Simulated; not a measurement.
# As2, PBE: a self-consistent calculation at fixed positions

Program: an electronic-structure code (development build), plane waves with its own PAW datasets. The cell matches entry 9009652 of the Crystallography Open Database, at 0.972 times its volume per atom.

## Input

Lengths are in Å, energies in eV and positions fractional. Keys for the starting density, mixing and convergence are left out.

```yaml
crystal:
  lattice:
    - [1.862142, 3.225322, 0.0]
    - [-1.862142, 3.225322, 0.0]
    - [0.0, -2.150214, 3.482618]
  atoms:
    - { symbol: As, position: [0.22707, 0.22707, 0.68121] }
    - { symbol: As, position: [0.77293, 0.77293, 0.31879] }
kpoints:
  mp_grid: { grid: [6, 6, 5], shift: [0.5, 0.5, 0.0] }
magnetization:
  spin_polarized: false
scf:
  occupations: { method: fermi_dirac }
  lower_state_search: "off"
hamiltonian:
  pseudopotentials: { kind: paw }
  xc: pbe
basis:
  ecutwfc: 420
```

## Result

- Free energy: -9712.2102 eV per cell, -4856.1051 eV per atom (its zero depends on the PAW datasets)
- Energy extrapolated to zero smearing: -9712.2053 eV per cell
- Valence electrons: 30
- k-points at the start of the run: 54
- Spin: not polarised

Electrons near each atom are the smooth valence density's integral over a sphere (radii in Å: As 1.40). The spheres may overlap, only waves up to 11 Å⁻¹ are summed, and the values aren't ionic charges.

| Atom | Electrons |
|---|---|
| As 1 | 14.06 |
| As 2 | 14.06 |

Long-wave Fourier components of the smooth valence density, as its integral over the cell times exp(-iG·r), in electrons:

| h k l | d, Å | Re | Im |
|---|---|---|---|
| 0 0 1 | 3.483 | -9.11 | 0.00 |
| 0 1 0 | 3.082 | 2.92 | 0.00 |
| 1 0 0 | 3.082 | 2.92 | 0.00 |
| 1 1 -1 | 3.082 | 2.93 | 0.00 |
| 0 1 -1 | 2.744 | -18.1 | 0.00 |
| 1 0 -1 | 2.744 | -18.1 | 0.00 |
| 1 1 0 | 2.744 | -18.1 | 0.00 |
| 0 1 1 | 2.030 | 12.1 | 0.00 |
| 1 0 1 | 2.030 | 12.1 | 0.00 |
| 1 1 -2 | 2.030 | 12.1 | 0.00 |
| 1 2 -1 | 1.862 | 13.3 | 0.00 |
| 2 1 -1 | 1.862 | 13.3 | 0.00 |
| 1 -1 0 | 1.862 | 13.3 | 0.00 |
| 0 1 -2 | 1.754 | 8.14 | 0.00 |

This state isn't known to be the ground state.
